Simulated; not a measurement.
# LiBr4O4K2, r2SCAN: a self-consistent calculation at fixed positions

Program: an electronic-structure code (development build), plane waves with its own PAW datasets. The cell is a known structure type with other elements put in, at an estimated volume. It was generated, and needn't be a real material.

## Input

Lengths are in Å, energies in eV and positions fractional. Keys for the starting density, mixing and convergence are left out.

```yaml
crystal:
  lattice:
    - [6.662532, 0.0, 0.0]
    - [-3.107537, 5.973852, 0.0]
    - [-1.232605, -1.225205, 7.267177]
  atoms:
    - { symbol: Li, position: [0.0, 0.0, 0.0] }
    - { symbol: Br, position: [0.17568, 0.39902, 0.85341] }
    - { symbol: Br, position: [0.82432, 0.60098, 0.14659] }
    - { symbol: Br, position: [0.2206, 0.24392, 0.35314] }
    - { symbol: Br, position: [0.7794, 0.75608, 0.64686] }
    - { symbol: O, position: [0.2485, 0.9784, 0.985] }
    - { symbol: O, position: [0.7515, 0.0216, 0.015] }
    - { symbol: O, position: [0.7212, 0.2034, 0.4348] }
    - { symbol: O, position: [0.2788, 0.7966, 0.5652] }
    - { symbol: K, position: [0.42962, 0.7726, 0.25175] }
    - { symbol: K, position: [0.57038, 0.2274, 0.74825] }
kpoints:
  mp_grid: { grid: [3, 3, 3], shift: [0.0, 0.0, 0.0] }
magnetization:
  spin_polarized: false
scf:
  occupations: { method: fermi_dirac, width: 0.0386 }
  lower_state_search: "off"
hamiltonian:
  pseudopotentials: { kind: paw }
  xc: r2scan
basis:
  ecutwfc: 500
```

## Result

- Free energy: -16720.2908 eV per cell, -1520.0264 eV per atom (its zero depends on the PAW datasets)
- Energy extrapolated to zero smearing: -16720.2057 eV per cell
- Valence electrons: 73
- k-points at the start of the run: 14
- Spin: not polarised

Electrons near each atom are the smooth valence density's integral over a sphere (radii in Å: Li 1.40, Br 1.40, O 0.95, K 1.40). The spheres may overlap, only waves up to 11 Å⁻¹ are summed, and the values aren't ionic charges.

| Atom | Electrons |
|---|---|
| Li 1 | 4.06 |
| Br 2 | 5.80 |
| Br 3 | 5.80 |
| Br 4 | 5.76 |
| Br 5 | 5.76 |
| O 6 | 5.26 |
| O 7 | 5.26 |
| O 8 | 5.16 |
| O 9 | 5.16 |
| K 10 | 7.82 |
| K 11 | 7.82 |

Long-wave Fourier components of the smooth valence density, as its integral over the cell times exp(-iG·r), in electrons:

| h k l | d, Å | Re | Im |
|---|---|---|---|
| 0 0 1 | 7.267 | 3.39 | 0.00 |
| 0 1 0 | 5.891 | 10.4 | 0.00 |
| 1 0 0 | 5.762 | -5.77 | 0.00 |
| 1 -1 0 | 5.715 | -5.59 | 0.00 |
| 1 0 -1 | 5.102 | 7.37 | 0.00 |
| 0 1 -1 | 5.001 | -1.24 | 0.00 |
| 1 -1 -1 | 4.628 | -0.36 | 0.00 |
| 1 -1 1 | 4.368 | 12.2 | 0.00 |
| 0 1 1 | 4.244 | 11.0 | 0.00 |
| 1 0 1 | 4.093 | 4.32 | 0.00 |
| 0 0 2 | 3.634 | 2.49 | 0.00 |
| 1 0 -2 | 3.438 | 2.21 | 0.00 |
| 1 1 0 | 3.385 | 2.26 | 0.00 |
| 1 1 -1 | 3.375 | 7.58 | 0.00 |

This state isn't known to be the ground state.
